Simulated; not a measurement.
# Se2Ag2Br4, PBE: a self-consistent calculation at fixed positions

Program: an electronic-structure code (development build), plane waves with its own PAW datasets. The cell is a known structure type with other elements put in, at an estimated volume. It was generated, and needn't be a real material.

## Input

Lengths are in Å, energies in eV and positions fractional. Keys for the starting density, mixing and convergence are left out.

```yaml
crystal:
  lattice:
    - [0.0, 4.415153, 0.0]
    - [9.598788, -2.207576, 0.0]
    - [0.0, 0.0, -5.738725]
  atoms:
    - { symbol: Se, position: [0.583, 0.166, 0.75] }
    - { symbol: Se, position: [0.417, 0.834, 0.25] }
    - { symbol: Ag, position: [0.2, 0.4, 0.25] }
    - { symbol: Ag, position: [0.8, 0.6, 0.75] }
    - { symbol: Br, position: [0.929, 0.858, 0.75] }
    - { symbol: Br, position: [0.071, 0.142, 0.25] }
    - { symbol: Br, position: [0.22, 0.44, 0.75] }
    - { symbol: Br, position: [0.78, 0.56, 0.25] }
kpoints:
  mp_grid: { grid: [4, 2, 3], shift: [0.5, 0.0, 0.0] }
magnetization:
  spin_polarized: false
scf:
  occupations: { method: fermi_dirac }
  lower_state_search: "off"
hamiltonian:
  pseudopotentials: { kind: paw }
  xc: pbe
basis:
  ecutwfc: 420
```

## Result

- Free energy: -37248.6658 eV per cell, -4656.0832 eV per atom (its zero depends on the PAW datasets)
- Energy extrapolated to zero smearing: -37248.4219 eV per cell
- Valence electrons: 98
- k-points at the start of the run: 8
- Spin: not polarised

Electrons near each atom are the smooth valence density's integral over a sphere (radii in Å: Se 1.40, Ag 1.40, Br 1.40). The spheres may overlap, only waves up to 11 Å⁻¹ are summed, and the values aren't ionic charges.

| Atom | Electrons |
|---|---|
| Se 1 | 14.42 |
| Se 2 | 14.42 |
| Ag 3 | 17.98 |
| Ag 4 | 17.98 |
| Br 5 | 5.92 |
| Br 6 | 5.92 |
| Br 7 | 6.02 |
| Br 8 | 6.02 |

Long-wave Fourier components of the smooth valence density, as its integral over the cell times exp(-iG·r), in electrons:

| h k l | d, Å | Re | Im |
|---|---|---|---|
| 0 1 0 | 9.599 | -17.7 | 0.00 |
| 0 1 1 | 4.926 | 0.36 | 0.00 |
| 0 1 -1 | 4.926 | -0.36 | 0.00 |
| 0 2 0 | 4.799 | 1.66 | 0.00 |
| 1 0 0 | 4.303 | -3.11 | 0.00 |
| 1 -1 0 | 4.303 | -3.11 | 0.00 |
| 0 2 1 | 3.682 | 35.4 | 0.00 |
| 0 2 -1 | 3.682 | -35.4 | 0.00 |
| 1 1 0 | 3.634 | -25.4 | 0.00 |
| 1 -2 0 | 3.634 | -25.4 | 0.00 |
| 1 0 1 | 3.443 | -33.9 | 0.00 |
| 1 0 -1 | 3.443 | 33.9 | 0.00 |
| 1 -1 1 | 3.443 | 33.9 | 0.00 |
| 1 -1 -1 | 3.443 | -33.9 | 0.00 |

This state isn't known to be the ground state.
